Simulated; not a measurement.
# Cd2C4N4, a composed functional: a self-consistent calculation at fixed positions

Program: an electronic-structure code (development build), plane waves with its own PAW datasets. The cell is disordered. It was generated, and needn't be a real material.

## Input

Lengths are in Å, energies in eV and positions fractional. Keys for the starting density, mixing and convergence are left out.

```yaml
crystal:
  lattice:
    - [6.988566, -0.742397, -1.369685]
    - [-0.908527, 5.991113, -0.405828]
    - [0.37863, 1.076105, 6.239537]
  atoms:
    - { symbol: Cd, position: [0.766041, 0.167578, 0.396442] }
    - { symbol: C, position: [0.629619, 0.404002, 0.794295] }
    - { symbol: C, position: [0.446327, 0.726326, 0.95586] }
    - { symbol: C, position: [0.293564, 0.826192, 0.29693] }
    - { symbol: C, position: [0.965583, 0.706603, 0.489148] }
    - { symbol: Cd, position: [0.919639, 0.890137, 0.947449] }
    - { symbol: "N", position: [0.579073, 0.606689, 0.383493] }
    - { symbol: "N", position: [0.287797, 0.009647, 0.666742] }
    - { symbol: "N", position: [0.092828, 0.434882, 0.988006] }
    - { symbol: "N", position: [0.2499, 0.481712, 0.625425] }
kpoints:
  mp_grid: { grid: [3, 3, 3], shift: [0.0, 0.0, 0.0] }
magnetization:
  spin_polarized: false
scf:
  occupations: { method: fermi_dirac, width: 0.0313 }
  lower_state_search: "off"
hamiltonian:
  pseudopotentials: { kind: paw }
  xc: { exchange: { b88: 0.78, pbe: 0.22 }, correlation: pbe }
basis:
  ecutwfc: 420
```

## Result

- Free energy: -19034.1025 eV per cell, -1903.4103 eV per atom (its zero depends on the PAW datasets)
- Energy extrapolated to zero smearing: -19034.0831 eV per cell
- Valence electrons: 76
- k-points at the start of the run: 14
- Spin: not polarised

Electrons near each atom are the smooth valence density's integral over a sphere (radii in Å: Cd 1.40, C 1.06, N 1.02). The spheres may overlap, only waves up to 11 Å⁻¹ are summed, and the values aren't ionic charges.

| Atom | Electrons |
|---|---|
| Cd 1 | 18.37 |
| C 2 | 2.80 |
| C 3 | 2.79 |
| C 4 | 2.80 |
| C 5 | 2.82 |
| Cd 6 | 18.35 |
| N 7 | 4.06 |
| N 8 | 4.04 |
| N 9 | 4.06 |
| N 10 | 4.00 |

Long-wave Fourier components of the smooth valence density, as the integral over the cell of the density times exp(-iG·r), in electrons:

| h k l | d, Å | Re | Im |
|---|---|---|---|
| 1 0 0 | 6.900 | 13.2 | 16.1 |
| 0 0 1 | 6.262 | -1.86 | 0.18 |
| 0 1 0 | 5.892 | 12.0 | 3.75 |
| 1 -1 0 | 5.081 | 1.18 | 7.25 |
| 1 0 -1 | 4.969 | 2.34 | -8.03 |
| 0 1 1 | 4.426 | -1.88 | 14.8 |
| 1 0 1 | 4.364 | 23.4 | -1.12 |
| 1 -1 -1 | 4.266 | 12.1 | -16.0 |
| 0 1 -1 | 4.167 | 10.0 | 18.1 |
| 1 1 0 | 4.052 | 20.7 | 15.6 |
| 1 -1 1 | 3.688 | 27.5 | 8.66 |
| 1 1 -1 | 3.457 | -4.06 | 14.4 |
| 2 0 0 | 3.450 | -7.98 | 11.9 |
| 1 1 1 | 3.349 | -9.65 | -1.12 |

This state isn't known to be the ground state.
